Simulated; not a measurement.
# Pb2I4Ag2Mg2Sb2, PBE: a self-consistent calculation at fixed positions

Program: an electronic-structure code (development build), plane waves with its own PAW datasets. The cell is a stack of two films. It was generated, and needn't be a real material.

## Input

Lengths are in Å, energies in eV and positions fractional. Keys for the starting density, mixing and convergence are left out.

```yaml
crystal:
  lattice:
    - [4.600763, -0.0204, 0.091942]
    - [-2.282713, -3.937969, -0.006686]
    - [0.435373, -0.214805, 21.233502]
  atoms:
    - { symbol: Pb, position: [0.77506, 0.648429, 0.452395] }
    - { symbol: Pb, position: [0.112065, 0.470876, 0.137405] }
    - { symbol: I, position: [0.534322, 0.052974, 0.080897] }
    - { symbol: I, position: [0.774116, 0.708128, 0.222931] }
    - { symbol: I, position: [0.476998, 0.037804, 0.386777] }
    - { symbol: I, position: [0.113193, 0.258983, 0.537569] }
    - { symbol: Ag, position: [0.379366, 0.219096, 0.664097] }
    - { symbol: Ag, position: [0.062674, 0.525807, 0.852997] }
    - { symbol: Mg, position: [0.994461, 0.538565, 0.714068] }
    - { symbol: Mg, position: [0.685433, 0.854187, 0.879058] }
    - { symbol: Sb, position: [0.370087, 0.219035, 0.809051] }
    - { symbol: Sb, position: [0.986247, 0.514982, 0.974891] }
kpoints:
  mp_grid: { grid: [5, 5, 1], shift: [0.0, 0.0, 0.0] }
magnetization:
  spin_polarized: false
scf:
  occupations: { method: fermi_dirac }
  lower_state_search: "off"
hamiltonian:
  pseudopotentials: { kind: paw }
  xc: pbe
basis:
  ecutwfc: 420
```

## Result

- Free energy: -85861.2750 eV per cell, -7155.1062 eV per atom (its zero depends on the PAW datasets)
- Energy extrapolated to zero smearing: -85861.2013 eV per cell
- Valence electrons: 184
- k-points at the start of the run: 13
- Spin: not polarised

Electrons near each atom are the smooth valence density's integral over a sphere (radii in Å: Pb 1.40, I 1.40, Ag 1.40, Mg 1.40, Sb 1.40). The spheres may overlap, only waves up to 11 Å⁻¹ are summed, and the values aren't ionic charges.

| Atom | Electrons |
|---|---|
| Pb 1 | 11.97 |
| Pb 2 | 12.13 |
| I 3 | 15.28 |
| I 4 | 15.12 |
| I 5 | 15.16 |
| I 6 | 15.10 |
| Ag 7 | 17.95 |
| Ag 8 | 18.36 |
| Mg 9 | 8.80 |
| Mg 10 | 8.95 |
| Sb 11 | 13.17 |
| Sb 12 | 13.04 |

Long-wave Fourier components of the smooth valence density, as its integral over the cell times exp(-iG·r), in electrons:

| h k l | d, Å | Re | Im |
|---|---|---|---|
| 0 0 1 | 21.218 | 10.9 | 17.5 |
| 0 0 2 | 10.609 | 0.09 | 4.78 |
| 0 0 3 | 7.072 | -27.2 | -13.4 |
| 0 0 4 | 5.304 | -22.2 | 10.4 |
| 0 0 5 | 4.244 | -1.72 | -25.1 |
| 1 0 0 | 3.988 | 6.61 | -7.18 |
| 1 -1 0 | 3.959 | -18.7 | -15.8 |
| 1 0 1 | 3.951 | 38.2 | 16.0 |
| 0 1 0 | 3.947 | -18.3 | -15.1 |
| 1 -1 1 | 3.909 | -27.1 | 13.1 |
| 0 1 1 | 3.895 | 11.3 | -0.40 |
| 1 0 -1 | 3.887 | -16.2 | -4.43 |
| 1 -1 -1 | 3.874 | -39.9 | 10.5 |
| 0 1 -1 | 3.867 | -39.6 | 29.2 |

This state isn't known to be the ground state.
